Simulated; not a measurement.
# ReO6Sr2Zn, r2SCAN: a self-consistent calculation at fixed positions

Program: an electronic-structure code (development build), plane waves with its own PAW datasets. The cell is a slab in vacuum. It was generated, and needn't be a real material.

## Input

Lengths are in Å, energies in eV and positions fractional. Keys for the starting density, mixing and convergence are left out.

```yaml
crystal:
  lattice:
    - [5.644376, 0.0, 0.0]
    - [2.910004, -4.704292, 0.0]
    - [0.0, 0.0, 20.42428287]
  atoms:
    - { symbol: Re, position: [0.271542, 0.304235, 0.52442019] }
    - { symbol: O, position: [0.598446, 0.138755, 0.47169137] }
    - { symbol: O, position: [0.92888, 0.467599, 0.57706083] }
    - { symbol: O, position: [0.095696, 0.187422, 0.46372371] }
    - { symbol: O, position: [0.142447, 0.648028, 0.4799312] }
    - { symbol: O, position: [0.429504, 0.431053, 0.58382872] }
    - { symbol: O, position: [0.392582, 0.962118, 0.5701098] }
    - { symbol: Sr, position: [0.919069, 0.978955, 0.57679883] }
    - { symbol: Sr, position: [0.613453, 0.638744, 0.46955129] }
    - { symbol: Zn, position: [0.959447, 0.964863, 0.41617128] }
kpoints:
  mp_grid: { grid: [4, 4, 1], shift: [0.0, 0.5, 0.0] }
magnetization:
  spin_polarized: false
scf:
  occupations: { method: fermi_dirac }
  lower_state_search: "off"
hamiltonian:
  pseudopotentials: { kind: paw }
  xc: r2scan
efield:
  axis: 3
  dipole_correction: true
  amplitude: -0.247
basis:
  ecutwfc: 500
```

## Result

- Free energy: -24732.2071 eV per cell, -2473.2207 eV per atom (its zero depends on the PAW datasets)
- Energy extrapolated to zero smearing: -24732.1437 eV per cell
- Valence electrons: 83
- k-points at the start of the run: 8
- Spin: not polarised

Electrons near each atom are the smooth valence density's integral over a sphere (radii in Å: Re 1.40, O 0.95, Sr 1.40, Zn 1.40). The spheres may overlap, only waves up to 11 Å⁻¹ are summed, and the values aren't ionic charges.

| Atom | Electrons |
|---|---|
| Re 1 | 14.87 |
| O 2 | 5.77 |
| O 3 | 5.65 |
| O 4 | 5.78 |
| O 5 | 5.82 |
| O 6 | 5.71 |
| O 7 | 5.70 |
| Sr 8 | 8.00 |
| Sr 9 | 8.01 |
| Zn 10 | 11.37 |

Long-wave Fourier components of the smooth valence density, as its integral over the cell times exp(-iG·r), in electrons:

| h k l | d, Å | Re | Im |
|---|---|---|---|
| 0 0 1 | 20.424 | -76.6 | 4.20 |
| 0 0 2 | 10.212 | 59.3 | -6.90 |
| 0 0 3 | 6.808 | -36.2 | 7.04 |
| 0 0 4 | 5.106 | 13.4 | -4.43 |
| 1 1 0 | 4.880 | -0.05 | 8.91 |
| 1 0 0 | 4.800 | 8.25 | -8.36 |
| 1 1 1 | 4.746 | 1.55 | -13.1 |
| 1 1 -1 | 4.746 | 1.14 | -2.98 |
| 0 1 0 | 4.704 | 5.72 | -9.14 |
| 1 0 1 | 4.673 | -3.68 | 4.29 |
| 1 0 -1 | 4.673 | -9.85 | 12.7 |
| 0 1 1 | 4.584 | -1.47 | 3.82 |
| 0 1 -1 | 4.584 | -7.45 | 14.0 |
| 1 1 2 | 4.403 | -4.93 | 14.8 |

This state isn't known to be the ground state.
